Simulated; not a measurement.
# H6Ca2Ni2, PBE: a self-consistent calculation at fixed positions

Program: an electronic-structure code (development build), plane waves with its own PAW datasets. The cell is strained, with displaced atoms. It was generated, and needn't be a real material.

## Input

Lengths are in Å, energies in eV and positions fractional. Keys for the starting density, mixing and convergence are left out.

```yaml
crystal:
  lattice:
    - [3.622495, -0.067074, -3.694594]
    - [-0.057384, 3.531364, 0.009691]
    - [3.636542, -0.047693, 3.70864]
  atoms:
    - { symbol: H, position: [0.255648, 0.009016, 0.252153] }
    - { symbol: H, position: [0.732954, 0.005151, 0.750946] }
    - { symbol: H, position: [0.999547, 0.507547, 0.009083] }
    - { symbol: H, position: [0.505551, 0.515822, 0.508861] }
    - { symbol: H, position: [0.252838, 0.989266, 0.759061] }
    - { symbol: H, position: [0.764706, 0.999446, 0.240653] }
    - { symbol: Ca, position: [0.000793, 0.507732, 0.509251] }
    - { symbol: Ca, position: [0.503464, 0.496029, 0.9866] }
    - { symbol: Ni, position: [0.99798, 0.012404, 0.996389] }
    - { symbol: Ni, position: [0.497001, 0.982491, 0.513386] }
kpoints:
  mp_grid: { grid: [4, 5, 4], shift: [0.5, 0.0, 0.0] }
magnetization:
  spin_polarized: false
scf:
  occupations: { method: fermi_dirac }
  lower_state_search: "off"
hamiltonian:
  pseudopotentials: { kind: paw }
  xc: pbe
basis:
  ecutwfc: 420
```

## Result

- Free energy: -15412.6898 eV per cell, -1541.2690 eV per atom (its zero depends on the PAW datasets)
- Energy extrapolated to zero smearing: -15412.6447 eV per cell
- Valence electrons: 62
- k-points at the start of the run: 40
- Spin: not polarised

Electrons near each atom are the smooth valence density's integral over a sphere (radii in Å: H 0.66, Ca 1.40, Ni 1.38). The spheres may overlap, only waves up to 11 Å⁻¹ are summed, and the values aren't ionic charges.

| Atom | Electrons |
|---|---|
| H 1 | 0.64 |
| H 2 | 0.67 |
| H 3 | 0.67 |
| H 4 | 0.67 |
| H 5 | 0.66 |
| H 6 | 0.64 |
| Ca 7 | 8.51 |
| Ca 8 | 8.52 |
| Ni 9 | 17.80 |
| Ni 10 | 17.82 |

Long-wave Fourier components of the smooth valence density, as its integral over the cell times exp(-iG·r), in electrons:

| h k l | d, Å | Re | Im |
|---|---|---|---|
| 0 0 1 | 5.192 | 0.14 | 2.86 |
| 1 0 0 | 5.172 | -0.06 | 0.06 |
| 1 0 -1 | 3.702 | 18.2 | 1.97 |
| 1 0 1 | 3.628 | 18.1 | -0.68 |
| 0 1 0 | 3.530 | 18.0 | 0.73 |
| 1 -1 0 | 2.953 | -0.07 | 1.99 |
| 0 1 -1 | 2.946 | 0.33 | -3.65 |
| 0 1 1 | 2.894 | -0.01 | -2.33 |
| 1 1 0 | 2.880 | 0.07 | -2.37 |
| 0 0 2 | 2.596 | 33.5 | -1.41 |
| 2 0 0 | 2.586 | 33.7 | 0.55 |
| 1 -1 1 | 2.572 | 33.3 | -0.87 |
| 1 -1 -1 | 2.562 | 33.4 | 0.70 |
| 1 1 -1 | 2.548 | 33.0 | 1.26 |

This state isn't known to be the ground state.
